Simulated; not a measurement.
# SrPt3, PBE: a self-consistent calculation at fixed positions

Program: an electronic-structure code (development build), plane waves with its own PAW datasets. The cell is a known structure type with other elements put in, then strained and with its atoms displaced. It was generated, and needn't be a real material.

## Input

Lengths are in Å, energies in eV and positions fractional. Keys for the starting density, mixing and convergence are left out.

```yaml
crystal:
  lattice:
    - [4.3829, -0.000293, 0.055649]
    - [-0.000293, 4.234664, 0.011558]
    - [0.055649, 0.011558, 4.241731]
  atoms:
    - { symbol: Sr, position: [0.979907, 0.975821, 0.007588] }
    - { symbol: Pt, position: [0.982325, 0.510983, 0.467096] }
    - { symbol: Pt, position: [0.48057, 0.997521, 0.495348] }
    - { symbol: Pt, position: [0.508993, 0.483795, 0.984209] }
kpoints:
  mp_grid: { grid: [4, 4, 4], shift: [0.5, 0.5, 0.5] }
magnetization:
  spin_polarized: false
scf:
  occupations: { method: fermi_dirac, width: 0.0385 }
  lower_state_search: "off"
hamiltonian:
  pseudopotentials: { kind: paw }
  xc: pbe
basis:
  ecutwfc: 420
```

## Result

- Free energy: -41114.2703 eV per cell, -10278.5676 eV per atom (its zero depends on the PAW datasets)
- Energy extrapolated to zero smearing: -41114.2565 eV per cell
- Valence electrons: 64
- k-points at the start of the run: 32
- Spin: not polarised

Electrons near each atom are the smooth valence density's integral over a sphere (radii in Å: Sr 1.40, Pt 1.40). The spheres may overlap, only waves up to 11 Å⁻¹ are summed, and the values aren't ionic charges.

| Atom | Electrons |
|---|---|
| Sr 1 | 8.32 |
| Pt 2 | 16.82 |
| Pt 3 | 16.79 |
| Pt 4 | 16.79 |

Long-wave Fourier components of the smooth valence density, as its integral over the cell times exp(-iG·r), in electrons:

| h k l | d, Å | Re | Im |
|---|---|---|---|
| 1 0 0 | 4.382 | -7.38 | 1.49 |
| 0 0 1 | 4.241 | -7.08 | -2.20 |
| 0 1 0 | 4.235 | -7.28 | 0.76 |
| 1 0 1 | 3.087 | -5.90 | -1.90 |
| 1 -1 0 | 3.045 | -6.17 | -5.01 |
| 1 1 0 | 3.045 | -6.36 | -0.17 |
| 1 0 -1 | 3.009 | -6.16 | 4.56 |
| 0 1 1 | 3.005 | -6.10 | -0.68 |
| 0 1 -1 | 2.988 | -6.68 | -1.92 |
| 1 1 1 | 2.499 | 29.7 | 5.76 |
| 1 -1 1 | 2.490 | 29.3 | 3.76 |
| 1 -1 -1 | 2.457 | 29.3 | -1.71 |
| 1 1 -1 | 2.448 | 29.1 | 0.13 |
| 2 0 0 | 2.191 | 24.5 | 3.30 |

This state isn't known to be the ground state.
